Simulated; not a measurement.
# TlBrCl4, a composed functional: a self-consistent calculation at fixed positions

Program: an electronic-structure code (development build), plane waves with its own PAW datasets. The cell is a known structure type with other elements put in, at an estimated volume. It was generated, and needn't be a real material.

## Input

Lengths are in Å, energies in eV and positions fractional. Keys for the starting density, mixing and convergence are left out.

```yaml
crystal:
  lattice:
    - [0.0, 4.757791, 4.757791]
    - [4.757791, 0.0, 4.757791]
    - [4.757791, 4.757791, 0.0]
  atoms:
    - { symbol: Tl, position: [0.5, 0.5, 0.5] }
    - { symbol: Br, position: [0.0, 0.0, 0.0] }
    - { symbol: Cl, position: [0.127, 0.127, 0.127] }
    - { symbol: Cl, position: [0.619, 0.127, 0.127] }
    - { symbol: Cl, position: [0.127, 0.127, 0.619] }
    - { symbol: Cl, position: [0.127, 0.619, 0.127] }
kpoints:
  mp_grid: { grid: [2, 2, 2], shift: [0, 0, 0] }
magnetization:
  spin_polarized: false
scf:
  occupations: { method: fermi_dirac, width: 0.0248 }
hamiltonian:
  pseudopotentials: { kind: paw }
  xc:
    exchange: pbe
    correlation: pbe
    exx: { coeff: 0.271, omega: 0.217 }
basis:
  ecutwfc: 420
```

## Result

The hybrid ran on the mesh above. Its free energy and density were then corrected to a 4×4×4 mesh, by adding the change that a PBE run showed between the two meshes.

- Free energy: -18547.4461 eV per cell, -3091.2410 eV per atom (its zero depends on the PAW datasets)
- Valence electrons: 48
- k-points at the start of the run: 3
- Spin: not polarised

Electrons near each atom are the smooth valence density's integral over a sphere (radii in Å: Tl 1.40, Br 1.40, Cl 1.28). The spheres may overlap, only waves up to 11 Å⁻¹ are summed, and the values aren't ionic charges.

| Atom | Electrons |
|---|---|
| Tl 1 | 11.03 |
| Br 2 | 7.05 |
| Cl 3 | 6.35 |
| Cl 4 | 6.35 |
| Cl 5 | 6.35 |
| Cl 6 | 6.35 |

Long-wave Fourier components of the smooth valence density, as its integral over the cell times exp(-iG·r), in electrons:

| h k l | d, Å | Re | Im |
|---|---|---|---|
| 0 1 0 | 5.494 | 2.67 | -8.50 |
| 1 0 0 | 5.494 | 2.67 | -8.50 |
| 1 1 1 | 5.494 | 2.67 | 8.50 |
| 0 0 1 | 5.494 | 2.67 | -8.50 |
| 0 1 1 | 4.758 | 13.7 | 0.00 |
| 1 0 1 | 4.758 | 13.7 | 0.00 |
| 1 1 0 | 4.758 | 13.7 | 0.00 |
| 1 -1 0 | 3.364 | 10.8 | 0.00 |
| 1 2 1 | 3.364 | 10.8 | 0.00 |
| 2 1 1 | 3.364 | 10.8 | 0.00 |
| 0 1 -1 | 3.364 | 10.8 | 0.00 |
| 1 0 -1 | 3.364 | 10.8 | 0.00 |
| 1 1 2 | 3.364 | 10.8 | 0.00 |
| 0 2 1 | 2.869 | -8.89 | -4.62 |

This state isn't known to be the ground state.
